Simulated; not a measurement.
# Co2Br2O2, r2SCANh: a self-consistent calculation at fixed positions

Program: an electronic-structure code (development build), plane waves with its own PAW datasets. The cell is a known structure type with other elements put in, at an estimated volume. It was generated, and needn't be a real material.

## Input

Lengths are in Å, energies in eV and positions fractional. Keys for the starting density, mixing and convergence are left out.

```yaml
crystal:
  lattice:
    - [3.887068, 0.0, 0.0]
    - [0.0, 3.393472, 0.0]
    - [0.0, 0.0, 8.13405]
  atoms:
    - { symbol: Co, position: [0.0, 0.5, 0.1148] }
    - { symbol: Co, position: [0.5, 0.0, 0.8852] }
    - { symbol: Br, position: [0.0, 0.0, 0.3279] }
    - { symbol: Br, position: [0.5, 0.5, 0.6721] }
    - { symbol: O, position: [0.0, 0.0, 0.9542] }
    - { symbol: O, position: [0.5, 0.5, 0.0458] }
kpoints:
  mp_grid: { grid: [3, 3, 1], shift: [0, 0, 0] }
magnetization:
  spin_polarized: false
scf:
  occupations: { method: methfessel_paxton, width: 0.0132 }
hamiltonian:
  pseudopotentials: { kind: paw }
  xc: r2scanh
basis:
  ecutwfc: 500
```

## Result

The hybrid ran on the mesh above. Its free energy and density were then corrected to a 5×5×3 mesh, by adding the change that an r2SCAN run showed between the two meshes.

- Free energy: -16981.6742 eV per cell, -2830.2790 eV per atom (its zero depends on the PAW datasets)
- Valence electrons: 60
- k-points at the start of the run: 4
- Spin: not polarised

Electrons near each atom are the smooth valence density's integral over a sphere (radii in Å: Co 1.39, Br 1.40, O 0.95). The spheres may overlap, only waves up to 11 Å⁻¹ are summed, and the values aren't ionic charges.

| Atom | Electrons |
|---|---|
| Co 1 | 16.55 |
| Co 2 | 16.55 |
| Br 3 | 6.10 |
| Br 4 | 6.10 |
| O 5 | 5.60 |
| O 6 | 5.60 |

Long-wave Fourier components of the smooth valence density, as its integral over the cell times exp(-iG·r), in electrons:

| h k l | d, Å | Re | Im |
|---|---|---|---|
| 0 0 1 | 8.134 | 29.4 | 0.00 |
| 0 0 2 | 4.067 | 7.24 | 0.00 |
| 1 0 1 | 3.507 | 0.00 | -21.1 |
| 1 0 -1 | 3.507 | 0.00 | 21.1 |
| 0 1 1 | 3.132 | 0.00 | 13.9 |
| 0 1 -1 | 3.132 | 0.00 | -13.9 |
| 1 0 2 | 2.810 | 0.00 | -15.2 |
| 1 0 -2 | 2.810 | 0.00 | 15.2 |
| 0 0 3 | 2.711 | -3.25 | 0.00 |
| 0 1 2 | 2.606 | 0.00 | 30.7 |
| 0 1 -2 | 2.606 | 0.00 | -30.7 |
| 1 1 0 | 2.556 | -11.0 | 0.00 |
| 1 -1 0 | 2.556 | -11.0 | 0.00 |
| 1 1 1 | 2.439 | -11.0 | 0.00 |

This state isn't known to be the ground state.
